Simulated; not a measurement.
# O2CN2H2, PBE: a self-consistent calculation at fixed positions

Program: an electronic-structure code (development build), plane waves with its own PAW datasets. The system is an isolated atom, molecule or cluster in a periodic box.

## Input

Lengths are in Å, energies in eV and positions fractional. Keys for the starting density, mixing and convergence are left out.

```yaml
crystal:
  lattice:
    - [10.618969, 0.0, 0.0]
    - [0.0, 11.990844, 0.0]
    - [0.0, 0.0, 10.299329]
  atoms:
    - { symbol: O, position: [0.480353287, 0.337449529, 0.542445668] }
    - { symbol: C, position: [0.412459634, 0.405012248, 0.488330618] }
    - { symbol: O, position: [0.383885919, 0.505328767, 0.559738662] }
    - { symbol: "N", position: [0.466312263, 0.579118551, 0.531006296] }
    - { symbol: "N", position: [0.554482848, 0.601035822, 0.607129291] }
    - { symbol: H, position: [0.381044973, 0.387092176, 0.392870709] }
    - { symbol: H, position: [0.618955027, 0.662550471, 0.58240949] }
kpoints:
  mp_grid: { grid: [1, 1, 1], shift: [0.0, 0.0, 0.0] }
magnetization:
  spin_polarized: false
scf:
  occupations: { method: fermi_dirac }
  lower_state_search: "off"
hamiltonian:
  pseudopotentials: { kind: paw }
  xc: pbe
basis:
  ecutwfc: 420
```

## Result

- Free energy: -2179.8968 eV per cell, -311.4138 eV per atom (its zero depends on the PAW datasets)
- Energy extrapolated to zero smearing: -2179.8966 eV per cell
- Valence electrons: 28
- k-points at the start of the run: 1
- Spin: not polarised

Electrons near each atom are the smooth valence density's integral over a sphere (radii in Å: O 0.95, C 1.06, N 1.02, H 0.66). The spheres may overlap, only waves up to 11 Å⁻¹ are summed, and the values aren't ionic charges.

| Atom | Electrons |
|---|---|
| O 1 | 5.89 |
| C 2 | 5.16 |
| O 3 | 6.10 |
| N 4 | 5.89 |
| N 5 | 5.46 |
| H 6 | 0.90 |
| H 7 | 0.91 |

Long-wave Fourier components of the smooth valence density, as its integral over the cell times exp(-iG·r), in electrons:

| h k l | d, Å | Re | Im |
|---|---|---|---|
| 0 1 0 | 11.991 | -21.5 | -1.59 |
| 1 0 0 | 10.619 | -24.1 | -5.95 |
| 0 0 1 | 10.299 | -24.8 | 7.38 |
| 1 1 0 | 7.950 | 15.5 | 6.93 |
| 1 -1 0 | 7.950 | 21.0 | 3.90 |
| 0 1 1 | 7.813 | 17.3 | -3.73 |
| 0 1 -1 | 7.813 | 20.7 | 7.80 |
| 1 0 1 | 7.393 | 21.4 | -0.72 |
| 1 0 -1 | 7.393 | 21.4 | 12.2 |
| 1 1 1 | 6.293 | -12.8 | -2.67 |
| 1 1 -1 | 6.293 | -14.9 | -11.5 |
| 1 -1 1 | 6.293 | -20.1 | 2.24 |
| 1 -1 -1 | 6.293 | -16.8 | -8.75 |
| 0 2 0 | 5.995 | 7.75 | -0.40 |

This state isn't known to be the ground state.
